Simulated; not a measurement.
# Se8Li24S, PBE: a self-consistent calculation at fixed positions

Program: an electronic-structure code (development build), plane waves with its own PAW datasets. The cell is a crystal's, with a point defect. It was generated, and needn't be a real material.

## Input

Lengths are in Å, energies in eV and positions fractional. Keys for the starting density, mixing and convergence are left out.

```yaml
crystal:
  lattice:
    - [9.457986, 0.03883, -0.018274]
    - [-4.695365, 8.109079, 0.153964]
    - [4.712843, 0.167205, 8.383025]
  atoms:
    - { symbol: Se, position: [0.045535, 0.345222, 0.23946] }
    - { symbol: Se, position: [0.054076, 0.838372, 0.26005] }
    - { symbol: Se, position: [0.543839, 0.324404, 0.244029] }
    - { symbol: Se, position: [0.521974, 0.822685, 0.25878] }
    - { symbol: Se, position: [0.457533, 0.152579, 0.739286] }
    - { symbol: Se, position: [0.447959, 0.695104, 0.768981] }
    - { symbol: Se, position: [0.959935, 0.157507, 0.724414] }
    - { symbol: Se, position: [0.940497, 0.660442, 0.762244] }
    - { symbol: Li, position: [0.351213, 0.980805, 0.262311] }
    - { symbol: Li, position: [0.374332, 0.499023, 0.24954] }
    - { symbol: Li, position: [0.888163, 0.012526, 0.23525] }
    - { symbol: Li, position: [0.87127, 0.496947, 0.275322] }
    - { symbol: Li, position: [0.111841, 0.023411, 0.754831] }
    - { symbol: Li, position: [0.145548, 0.524277, 0.761253] }
    - { symbol: Li, position: [0.616732, 0.007145, 0.730224] }
    - { symbol: Li, position: [0.622274, 0.507313, 0.739655] }
    - { symbol: Li, position: [0.3744, 0.334546, 0.583962] }
    - { symbol: Li, position: [0.36849, 0.825587, 0.585372] }
    - { symbol: Li, position: [0.880178, 0.322041, 0.578909] }
    - { symbol: Li, position: [0.853226, 0.829294, 0.578393] }
    - { symbol: Li, position: [0.31051, 0.184744, 0.073762] }
    - { symbol: Li, position: [0.323374, 0.673575, 0.063281] }
    - { symbol: Li, position: [0.796142, 0.183504, 0.070999] }
    - { symbol: Li, position: [0.775485, 0.66609, 0.08231] }
    - { symbol: Li, position: [0.197366, 0.351462, 0.933513] }
    - { symbol: Li, position: [0.198439, 0.851806, 0.933415] }
    - { symbol: Li, position: [0.712304, 0.331849, 0.923839] }
    - { symbol: Li, position: [0.73524, 0.865282, 0.901016] }
    - { symbol: Li, position: [0.103588, 0.149618, 0.432442] }
    - { symbol: Li, position: [0.13641, 0.671693, 0.432302] }
    - { symbol: Li, position: [0.59805, 0.145114, 0.433132] }
    - { symbol: Li, position: [0.622492, 0.673853, 0.44118] }
    - { symbol: S, position: [0.430098, 0.504967, 0.959151] }
kpoints:
  mp_grid: { grid: [3, 3, 2], shift: [0.5, 0.0, 0.5] }
magnetization:
  spin_polarized: false
scf:
  occupations: { method: fermi_dirac }
  lower_state_search: "off"
hamiltonian:
  pseudopotentials: { kind: paw }
  xc: pbe
basis:
  ecutwfc: 420
```

## Result

- Free energy: -49590.6617 eV per cell, -1502.7473 eV per atom (its zero depends on the PAW datasets)
- Energy extrapolated to zero smearing: -49590.4588 eV per cell
- Valence electrons: 206
- k-points at the start of the run: 9
- Spin: not polarised

Electrons near each atom are the smooth valence density's integral over a sphere (radii in Å: Se 1.40, Li 1.40, S 1.32). The spheres may overlap, only waves up to 11 Å⁻¹ are summed, and the values aren't ionic charges.

| Atom | Electrons |
|---|---|
| Se 1 | 14.97 |
| Se 2 | 14.96 |
| Se 3 | 14.94 |
| Se 4 | 14.96 |
| Se 5 | 14.99 |
| Se 6 | 15.03 |
| Se 7 | 14.99 |
| Se 8 | 14.93 |
| Li 9 | 2.68 |
| Li 10 | 2.64 |
| Li 11 | 2.50 |
| Li 12 | 2.57 |
| Li 13 | 2.61 |
| Li 14 | 2.58 |
| Li 15 | 2.75 |
| Li 16 | 3.12 |
| Li 17 | 2.43 |
| Li 18 | 2.52 |
| Li 19 | 2.46 |
| Li 20 | 2.52 |
| Li 21 | 2.45 |
| Li 22 | 3.00 |
| Li 23 | 2.44 |
| Li 24 | 2.44 |
| Li 25 | 3.05 |
| Li 26 | 2.48 |
| Li 27 | 2.48 |
| Li 28 | 2.47 |
| Li 29 | 2.58 |
| Li 30 | 2.48 |
| Li 31 | 2.51 |
| Li 32 | 2.45 |
| S 33 | 5.55 |

Long-wave Fourier components of the smooth valence density, as its integral over the cell times exp(-iG·r), in electrons:

| h k l | d, Å | Re | Im |
|---|---|---|---|
| 0 0 1 | 8.388 | 3.96 | 2.42 |
| 0 1 0 | 8.124 | -1.71 | 2.62 |
| 1 0 1 | 7.412 | -9.12 | -4.15 |
| 1 -1 0 | 7.389 | -0.53 | 3.51 |
| 1 0 0 | 7.328 | -6.13 | -5.16 |
| 1 -1 1 | 7.266 | 1.77 | 4.26 |
| 0 1 1 | 5.942 | -11.7 | 4.81 |
| 0 1 -1 | 5.735 | -8.07 | -1.66 |
| 2 -1 1 | 4.729 | -1.94 | 0.05 |
| 1 -1 -1 | 4.657 | 5.88 | 0.51 |
| 1 0 2 | 4.652 | 0.47 | -3.27 |
| 1 0 -1 | 4.590 | -1.42 | -1.89 |
| 1 1 1 | 4.575 | 3.51 | -1.41 |
| 1 -1 2 | 4.565 | 10.5 | 2.96 |

This state isn't known to be the ground state.
